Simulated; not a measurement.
# S2La2, a composed functional: a self-consistent calculation at fixed positions

Program: an electronic-structure code (development build), plane waves with its own PAW datasets. The cell is strained, with displaced atoms. It was generated, and needn't be a real material.

## Input

Lengths are in Å, energies in eV and positions fractional. Keys for the starting density, mixing and convergence are left out.

```yaml
crystal:
  lattice:
    - [-3.01387, 6.032239, 3.018597]
    - [3.01508, 0.000181, 3.019446]
    - [3.011168, 3.012722, 0.004092]
  atoms:
    - { symbol: S, position: [0.2563, 0.710584, 0.501591] }
    - { symbol: S, position: [0.724382, 0.194062, 0.527119] }
    - { symbol: La, position: [0.021733, 0.045225, 0.990096] }
    - { symbol: La, position: [0.490513, 0.517118, 0.03418] }
kpoints:
  mp_grid: { grid: [3, 5, 5], shift: [0.5, 0.5, 0.0] }
magnetization:
  spin_polarized: false
scf:
  occupations: { method: fermi_dirac }
  lower_state_search: "off"
hamiltonian:
  pseudopotentials: { kind: paw }
  xc: { exchange: { slater: 0.5, rpbe: 0.5 }, correlation: lyp }
basis:
  ecutwfc: 420
```

## Result

- Free energy: -14028.4110 eV per cell, -3507.1028 eV per atom (its zero depends on the PAW datasets)
- Energy extrapolated to zero smearing: -14028.3637 eV per cell
- Valence electrons: 34
- k-points at the start of the run: 38
- Spin: not polarised

Electrons near each atom are the smooth valence density's integral over a sphere (radii in Å: S 1.32, La 1.40). The spheres may overlap, only waves up to 11 Å⁻¹ are summed, and the values aren't ionic charges.

| Atom | Electrons |
|---|---|
| S 1 | 5.45 |
| S 2 | 5.35 |
| La 3 | 8.21 |
| La 4 | 8.26 |

Long-wave Fourier components of the smooth valence density, as its integral over the cell times exp(-iG·r), in electrons:

| h k l | d, Å | Re | Im |
|---|---|---|---|
| 1 0 0 | 6.964 | -1.13 | -1.81 |
| 0 1 0 | 3.639 | 0.15 | -0.86 |
| 0 1 1 | 3.635 | 0.30 | 0.61 |
| 1 0 1 | 3.633 | 0.16 | 0.39 |
| 1 1 1 | 3.483 | 3.15 | -4.89 |
| 1 -1 0 | 3.483 | 3.46 | 3.21 |
| 2 0 0 | 3.482 | 3.31 | -1.59 |
| 0 0 1 | 3.477 | 3.27 | -0.17 |
| 1 1 0 | 3.017 | 12.7 | 0.05 |
| 2 0 1 | 3.014 | 13.3 | -1.06 |
| 1 -1 -1 | 3.013 | 13.0 | 1.05 |
| 2 1 1 | 2.769 | 0.37 | -0.67 |
| 2 -1 0 | 2.767 | 0.78 | -0.85 |
| 1 0 -1 | 2.764 | 0.87 | -1.49 |

This state isn't known to be the ground state.
